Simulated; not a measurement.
# Zn2Cr4S8, r2SCAN +U: a self-consistent calculation at fixed positions

Program: an electronic-structure code (development build), plane waves with its own PAW datasets. The cell is a slab in vacuum. It was generated, and needn't be a real material.

## Input

Lengths are in Å, energies in eV and positions fractional. Keys for the starting density, mixing and convergence are left out.

```yaml
crystal:
  lattice:
    - [7.364225, 0.0, 0.0]
    - [3.649698, -6.440444, 0.0]
    - [0.0, 0.0, 17.02637]
  atoms:
    - { symbol: Zn, position: [0.042631, 0.01091, 0.014999] }
    - { symbol: Zn, position: [0.401734, 0.283986, 0.091805] }
    - { symbol: Cr, position: [0.87586, 0.857099, 0.251309], spin: 3.0 }
    - { symbol: Cr, position: [0.682706, 0.699464, 0.067479], spin: 3.0 }
    - { symbol: Cr, position: [0.357895, 0.866781, 0.232525], spin: 3.0 }
    - { symbol: Cr, position: [0.835977, 0.360519, 0.230354], spin: 3.0 }
    - { symbol: S, position: [0.506527, 0.546758, 0.157303] }
    - { symbol: S, position: [0.046994, 0.039779, 0.168225] }
    - { symbol: S, position: [0.010345, 0.557813, 0.161328] }
    - { symbol: S, position: [0.145763, 0.72865, 0.322794] }
    - { symbol: S, position: [0.680787, 0.713223, 0.308702] }
    - { symbol: S, position: [0.13079, 0.175016, 0.316873] }
    - { symbol: S, position: [0.510448, 0.029927, 0.147725] }
    - { symbol: S, position: [0.662105, 0.230473, 0.317914] }
kpoints:
  mp_grid: { grid: [3, 3, 1], shift: [0.5, 0.5, 0.0] }
magnetization:
  spin_polarized: true
scf:
  occupations: { method: fermi_dirac }
hamiltonian:
  pseudopotentials: { kind: paw }
  xc: r2scan
  hubbard:
    sites: [{ species: Cr, l: d, u: 3.38, j: 0.9 }]
    projectors: atomic
basis:
  ecutwfc: 500
```

## Result

- Free energy: -27423.9912 eV per cell, -1958.8565 eV per atom (its zero depends on the PAW datasets)
- Energy extrapolated to zero smearing: -27423.8964 eV per cell
- Valence electrons: 128
- k-points at the start of the run: 5
- Spin: collinear
- Total spin moment of the cell: about 10.0 μB

Electrons near each atom are the smooth valence density's integral over a sphere (radii in Å: Zn 1.40, Cr 1.40, S 1.32). The spheres may overlap, only waves up to 11 Å⁻¹ are summed, and the values aren't ionic charges. The spin moments are the program's own, from other spheres that don't overlap.

| Atom | Electrons | Spin moment, μB |
|---|---|---|
| Zn 1 | 10.84 | -0.09 |
| Zn 2 | 11.44 | 0.00 |
| Cr 3 | 13.29 | 2.63 |
| Cr 4 | 12.81 | 3.90 |
| Cr 5 | 13.23 | 2.91 |
| Cr 6 | 13.18 | 2.90 |
| S 7 | 5.31 | -0.23 |
| S 8 | 5.42 | -0.23 |
| S 9 | 5.21 | -0.31 |
| S 10 | 5.19 | -0.51 |
| S 11 | 5.28 | -0.25 |
| S 12 | 5.09 | -0.67 |
| S 13 | 5.66 | -0.09 |
| S 14 | 5.01 | -0.73 |

Long-wave Fourier components of the smooth valence density, as its integral over the cell times exp(-iG·r), in electrons:

| h k l | d, Å | Re | Im |
|---|---|---|---|
| 0 0 1 | 17.026 | 40.3 | -95.5 |
| 0 0 2 | 8.513 | -37.8 | -31.8 |
| 0 1 0 | 6.440 | 14.3 | 11.6 |
| 1 0 0 | 6.407 | 5.65 | 12.0 |
| 1 1 0 | 6.379 | 2.95 | -15.9 |
| 0 1 1 | 6.024 | 14.7 | -5.82 |
| 0 1 -1 | 6.024 | -4.71 | 8.79 |
| 1 0 1 | 5.997 | 7.56 | -1.52 |
| 1 0 -1 | 5.997 | -13.9 | 4.83 |
| 1 1 1 | 5.974 | -14.3 | -6.76 |
| 1 1 -1 | 5.974 | 9.35 | -5.09 |
| 0 0 3 | 5.676 | 2.96 | 12.9 |
| 0 1 2 | 5.136 | -1.91 | -3.43 |
| 0 1 -2 | 5.136 | -0.82 | -10.7 |

This state isn't known to be the ground state.
